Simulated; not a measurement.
# Sn4Ni4Y2, a composed functional: a self-consistent calculation at fixed positions

Program: an electronic-structure code (development build), plane waves with its own PAW datasets. The cell is a known structure type with other elements put in, then strained and with its atoms displaced. It was generated, and needn't be a real material.

## Input

Lengths are in Å, energies in eV and positions fractional. Keys for the starting density, mixing and convergence are left out.

```yaml
crystal:
  lattice:
    - [4.210371, -0.047421, -0.072816]
    - [-0.047421, 4.284543, -0.220193]
    - [-0.171421, -0.518371, 10.1762]
  atoms:
    - { symbol: Sn, position: [0.000378, 0.514956, 0.879854] }
    - { symbol: Sn, position: [0.495648, 0.00876, 0.126144] }
    - { symbol: Ni, position: [0.000608, 0.493228, 0.624383] }
    - { symbol: Ni, position: [0.51703, 0.997824, 0.370981] }
    - { symbol: "Y", position: [0.991296, 0.512958, 0.236358] }
    - { symbol: "Y", position: [0.507969, 0.002894, 0.759559] }
    - { symbol: Sn, position: [0.00294, 0.999463, 0.49648] }
    - { symbol: Sn, position: [0.509738, 0.490928, 0.499106] }
    - { symbol: Ni, position: [0.008248, 0.003334, 0.998497] }
    - { symbol: Ni, position: [0.51365, 0.506088, 0.996909] }
kpoints:
  mp_grid: { grid: [4, 4, 2], shift: [0.0, 0.0, 0.5] }
magnetization:
  spin_polarized: false
scf:
  occupations: { method: gaussian, width: 0.2997 }
  lower_state_search: "off"
hamiltonian:
  pseudopotentials: { kind: paw }
  xc:
    exchange: { pbe: { weight: 1.0, kappa: 1.253, mu: 0.1313 } }
    correlation: { pbe: { weight: 1.0, beta: 0.0535 } }
basis:
  ecutwfc: 420
```

## Result

- Free energy: -54655.6213 eV per cell, -5465.5621 eV per atom (its zero depends on the PAW datasets)
- Energy extrapolated to zero smearing: -54655.4670 eV per cell
- Valence electrons: 150
- k-points at the start of the run: 16
- Spin: not polarised

Electrons near each atom are the smooth valence density's integral over a sphere (radii in Å: Sn 1.40, Ni 1.38, Y 1.40). The spheres may overlap, only waves up to 11 Å⁻¹ are summed, and the values aren't ionic charges.

| Atom | Electrons |
|---|---|
| Sn 1 | 12.69 |
| Sn 2 | 12.64 |
| Ni 3 | 17.99 |
| Ni 4 | 18.04 |
| Y 5 | 8.84 |
| Y 6 | 8.80 |
| Sn 7 | 12.63 |
| Sn 8 | 12.62 |
| Ni 9 | 17.93 |
| Ni 10 | 17.90 |

Long-wave Fourier components of the smooth valence density, as its integral over the cell times exp(-iG·r), in electrons:

| h k l | d, Å | Re | Im |
|---|---|---|---|
| 0 0 1 | 10.131 | 4.51 | -0.56 |
| 0 0 2 | 5.066 | 38.7 | 1.11 |
| 0 1 0 | 4.267 | 0.09 | 0.13 |
| 1 0 0 | 4.208 | 0.16 | 3.03 |
| 0 1 -1 | 4.085 | -0.37 | 24.0 |
| 1 0 -1 | 3.936 | -0.98 | -22.9 |
| 1 0 1 | 3.837 | 1.13 | 20.5 |
| 0 1 1 | 3.795 | 0.14 | -20.8 |
| 0 1 -2 | 3.442 | 0.53 | -13.2 |
| 0 0 3 | 3.377 | 16.9 | 2.03 |
| 1 0 -2 | 3.295 | 3.40 | 12.7 |
| 1 0 2 | 3.181 | -0.23 | -12.3 |
| 0 1 2 | 3.110 | -3.44 | 12.1 |
| 1 -1 0 | 3.034 | -10.3 | -1.94 |

This state isn't known to be the ground state.
